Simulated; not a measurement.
# In5S5, r2SCAN: a self-consistent calculation at fixed positions

Program: an electronic-structure code (development build), plane waves with its own PAW datasets. The cell is a slab in vacuum. It was generated, and needn't be a real material.

## Input

Lengths are in Å, energies in eV and positions fractional. Keys for the starting density, mixing and convergence are left out.

```yaml
crystal:
  lattice:
    - [4.42016, 0.0, 0.0]
    - [2.057684, -3.80564, 0.0]
    - [0.0, 0.0, 30.516877]
  atoms:
    - { symbol: In, position: [0.339487, 0.262655, 0.107234] }
    - { symbol: In, position: [0.669141, 0.619935, 0.222162] }
    - { symbol: In, position: [0.029015, 0.913103, 0.347928] }
    - { symbol: In, position: [0.396938, 0.211117, 0.463177] }
    - { symbol: In, position: [0.70203, 0.547531, 0.573202] }
    - { symbol: S, position: [0.263318, 0.320809, 0.014827] }
    - { symbol: S, position: [0.664894, 0.60988, 0.134623] }
    - { symbol: S, position: [0.02867, 0.887092, 0.252281] }
    - { symbol: S, position: [0.366765, 0.218746, 0.373647] }
    - { symbol: S, position: [0.678173, 0.556798, 0.484848] }
kpoints:
  mp_grid: { grid: [5, 5, 1], shift: [0.0, 0.0, 0.0] }
magnetization:
  spin_polarized: false
scf:
  occupations: { method: fermi_dirac }
  lower_state_search: "off"
hamiltonian:
  pseudopotentials: { kind: paw }
  xc: r2scan
basis:
  ecutwfc: 500
```

## Result

- Free energy: -32588.1935 eV per cell, -3258.8193 eV per atom (its zero depends on the PAW datasets)
- Energy extrapolated to zero smearing: -32588.0385 eV per cell
- Valence electrons: 95
- k-points at the start of the run: 13
- Spin: not polarised

Electrons near each atom are the smooth valence density's integral over a sphere (radii in Å: In 1.40, S 1.32). The spheres may overlap, only waves up to 11 Å⁻¹ are summed, and the values aren't ionic charges.

| Atom | Electrons |
|---|---|
| In 1 | 11.24 |
| In 2 | 11.32 |
| In 3 | 11.33 |
| In 4 | 11.39 |
| In 5 | 11.25 |
| S 6 | 4.82 |
| S 7 | 5.26 |
| S 8 | 5.22 |
| S 9 | 5.27 |
| S 10 | 5.33 |

Long-wave Fourier components of the smooth valence density, as its integral over the cell times exp(-iG·r), in electrons:

| h k l | d, Å | Re | Im |
|---|---|---|---|
| 0 0 1 | 30.517 | -19.5 | -44.3 |
| 0 0 2 | 15.258 | 10.6 | -8.82 |
| 0 0 3 | 10.172 | -11.5 | -4.05 |
| 0 0 4 | 7.629 | -1.87 | -6.03 |
| 0 0 5 | 6.103 | 0.82 | 3.06 |
| 0 0 6 | 5.086 | -5.49 | 0.03 |
| 0 0 7 | 4.360 | -6.61 | 1.73 |
| 1 0 0 | 3.888 | -12.9 | 1.38 |
| 1 0 1 | 3.857 | -2.16 | -8.61 |
| 1 0 -1 | 3.857 | 5.23 | -9.06 |
| 0 0 8 | 3.815 | 14.5 | 35.9 |
| 0 1 0 | 3.806 | -10.3 | -4.91 |
| 0 1 1 | 3.776 | 1.47 | -7.16 |
| 0 1 -1 | 3.776 | -3.48 | 1.50 |

This state isn't known to be the ground state.
